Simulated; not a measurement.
# RbIO3La2Fe2Ge6, PBE: a self-consistent calculation at fixed positions

Program: an electronic-structure code (development build), plane waves with its own PAW datasets. The cell is a stack of two films. It was generated, and needn't be a real material.

## Input

Lengths are in Å, energies in eV and positions fractional. Keys for the starting density, mixing and convergence are left out.

```yaml
crystal:
  lattice:
    - [4.465337, 0.097591, 0.032254]
    - [-0.097591, -4.568991, 0.02708]
    - [0.105562, -0.088627, 15.094989]
  atoms:
    - { symbol: Rb, position: [0.434214, 0.694276, 0.091953] }
    - { symbol: I, position: [0.989598, 0.194676, 0.234323] }
    - { symbol: O, position: [0.012015, 0.195204, 0.072523] }
    - { symbol: O, position: [0.026709, 0.680558, 0.247788] }
    - { symbol: O, position: [0.487524, 0.212749, 0.23584] }
    - { symbol: La, position: [0.450825, 0.749844, 0.567442] }
    - { symbol: La, position: [0.927447, 0.288547, 0.875879] }
    - { symbol: Fe, position: [0.938978, 0.249027, 0.458022] }
    - { symbol: Fe, position: [0.443835, 0.690964, 0.776235] }
    - { symbol: Ge, position: [0.963735, 0.201464, 0.587744] }
    - { symbol: Ge, position: [0.492784, 0.769876, 0.920791] }
    - { symbol: Ge, position: [0.407016, 0.221186, 0.377668] }
    - { symbol: Ge, position: [0.993687, 0.680801, 0.72771] }
    - { symbol: Ge, position: [0.955954, 0.725555, 0.381842] }
    - { symbol: Ge, position: [0.441786, 0.223465, 0.716908] }
kpoints:
  mp_grid: { grid: [4, 4, 2], shift: [0.0, 0.0, 0.5] }
magnetization:
  spin_polarized: false
scf:
  occupations: { method: fermi_dirac }
  lower_state_search: "off"
hamiltonian:
  pseudopotentials: { kind: paw }
  xc: pbe
basis:
  ecutwfc: 420
```

## Result

- Free energy: -59708.7622 eV per cell, -3980.5841 eV per atom (its zero depends on the PAW datasets)
- Energy extrapolated to zero smearing: -59708.5925 eV per cell
- Valence electrons: 182
- k-points at the start of the run: 16
- Spin: not polarised

Electrons near each atom are the smooth valence density's integral over a sphere (radii in Å: Rb 1.40, I 1.40, O 0.95, La 1.40, Fe 1.40, Ge 1.40). The spheres may overlap, only waves up to 11 Å⁻¹ are summed, and the values aren't ionic charges.

| Atom | Electrons |
|---|---|
| Rb 1 | 7.55 |
| I 2 | 14.95 |
| O 3 | 5.38 |
| O 4 | 5.54 |
| O 5 | 5.54 |
| La 6 | 8.24 |
| La 7 | 8.20 |
| Fe 8 | 16.16 |
| Fe 9 | 16.23 |
| Ge 10 | 13.42 |
| Ge 11 | 13.03 |
| Ge 12 | 12.77 |
| Ge 13 | 13.16 |
| Ge 14 | 12.81 |
| Ge 15 | 12.97 |

Long-wave Fourier components of the smooth valence density, as its integral over the cell times exp(-iG·r), in electrons:

| h k l | d, Å | Re | Im |
|---|---|---|---|
| 0 0 1 | 15.093 | -24.2 | 9.42 |
| 0 0 2 | 7.546 | -24.7 | 15.1 |
| 0 0 3 | 5.031 | -0.41 | -13.5 |
| 0 1 0 | 4.566 | -1.08 | -13.0 |
| 1 0 0 | 4.462 | 13.9 | -6.80 |
| 0 1 1 | 4.385 | -28.0 | 13.8 |
| 0 1 -1 | 4.355 | 21.6 | 33.1 |
| 1 0 1 | 4.296 | -20.7 | -29.5 |
| 1 0 -1 | 4.262 | -26.7 | 21.8 |
| 0 1 2 | 3.928 | -2.80 | -11.1 |
| 0 1 -2 | 3.885 | 16.6 | -2.16 |
| 1 0 2 | 3.866 | 3.37 | 4.77 |
| 1 0 -2 | 3.816 | 9.12 | 16.8 |
| 0 0 4 | 3.773 | 10.1 | 13.0 |

This state isn't known to be the ground state.
